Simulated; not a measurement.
# Sn4F12, a composed functional: a self-consistent calculation at fixed positions

Program: an electronic-structure code (development build), plane waves with its own PAW datasets. The cell is a slab in vacuum. It was generated, and needn't be a real material.

## Input

Lengths are in Å, energies in eV and positions fractional. Keys for the starting density, mixing and convergence are left out.

```yaml
crystal:
  lattice:
    - [5.359923, 0.0, 0.0]
    - [0.181507, 7.607559, 0.0]
    - [0.0, 0.0, 21.7065846]
  atoms:
    - { symbol: Sn, position: [0.876126, 0.941112, 0.39158625] }
    - { symbol: Sn, position: [0.422855, 0.390961, 0.52809551] }
    - { symbol: Sn, position: [0.849898, 0.400485, 0.39944162] }
    - { symbol: Sn, position: [0.364397, 0.92213, 0.52524942] }
    - { symbol: F, position: [0.562172, 0.932206, 0.44807406] }
    - { symbol: F, position: [0.132117, 0.438516, 0.57171646] }
    - { symbol: F, position: [0.06737, 0.840523, 0.46385495] }
    - { symbol: F, position: [0.633733, 0.351911, 0.60841375] }
    - { symbol: F, position: [0.023688, 0.142614, 0.39849661] }
    - { symbol: F, position: [0.484605, 0.641488, 0.52837015] }
    - { symbol: F, position: [0.732117, 0.341385, 0.47447151] }
    - { symbol: F, position: [0.28581, 0.841568, 0.59721615] }
    - { symbol: F, position: [0.194821, 0.458104, 0.45370129] }
    - { symbol: F, position: [0.692325, 0.915367, 0.57149054] }
    - { symbol: F, position: [0.771726, 0.643833, 0.41451301] }
    - { symbol: F, position: [0.352058, 0.139765, 0.53347467] }
kpoints:
  mp_grid: { grid: [4, 3, 1], shift: [0.5, 0.0, 0.0] }
magnetization:
  spin_polarized: false
scf:
  occupations: { method: gaussian, width: 0.0259 }
  lower_state_search: "off"
hamiltonian:
  pseudopotentials: { kind: paw }
  xc: { exchange: r2scan, correlation: pbe }
efield:
  axis: 3
  dipole_correction: true
basis:
  ecutwfc: 500
```

## Result

- Free energy: -33867.4269 eV per cell, -2116.7142 eV per atom (its zero depends on the PAW datasets)
- Energy extrapolated to zero smearing: -33867.4269 eV per cell
- Valence electrons: 140
- k-points at the start of the run: 6
- Spin: not polarised

Electrons near each atom are the smooth valence density's integral over a sphere (radii in Å: Sn 1.40, F 0.96). The spheres may overlap, only waves up to 11 Å⁻¹ are summed, and the values aren't ionic charges.

| Atom | Electrons |
|---|---|
| Sn 1 | 12.84 |
| Sn 2 | 12.80 |
| Sn 3 | 12.78 |
| Sn 4 | 13.81 |
| F 5 | 6.82 |
| F 6 | 6.78 |
| F 7 | 6.77 |
| F 8 | 6.66 |
| F 9 | 6.95 |
| F 10 | 6.80 |
| F 11 | 6.90 |
| F 12 | 6.86 |
| F 13 | 6.76 |
| F 14 | 6.74 |
| F 15 | 6.82 |
| F 16 | 7.04 |

Long-wave Fourier components of the smooth valence density, as its integral over the cell times exp(-iG·r), in electrons:

| h k l | d, Å | Re | Im |
|---|---|---|---|
| 0 0 1 | 21.707 | -125 | -9.46 |
| 0 0 2 | 10.853 | 85.5 | 13.1 |
| 0 1 0 | 7.608 | 1.54 | -2.20 |
| 0 0 3 | 7.236 | -37.4 | -8.67 |
| 0 1 1 | 7.179 | -1.52 | -1.03 |
| 0 1 -1 | 7.179 | -0.12 | 3.91 |
| 0 1 2 | 6.230 | 0.05 | 3.35 |
| 0 1 -2 | 6.230 | -1.76 | -2.70 |
| 0 0 4 | 5.427 | -2.77 | -1.38 |
| 1 0 0 | 5.358 | -7.77 | 3.58 |
| 0 1 3 | 5.243 | 2.07 | -2.92 |
| 0 1 -3 | 5.243 | 2.69 | -0.80 |
| 1 0 1 | 5.202 | 26.6 | -20.1 |
| 1 0 -1 | 5.202 | -5.29 | 21.0 |

This state isn't known to be the ground state.
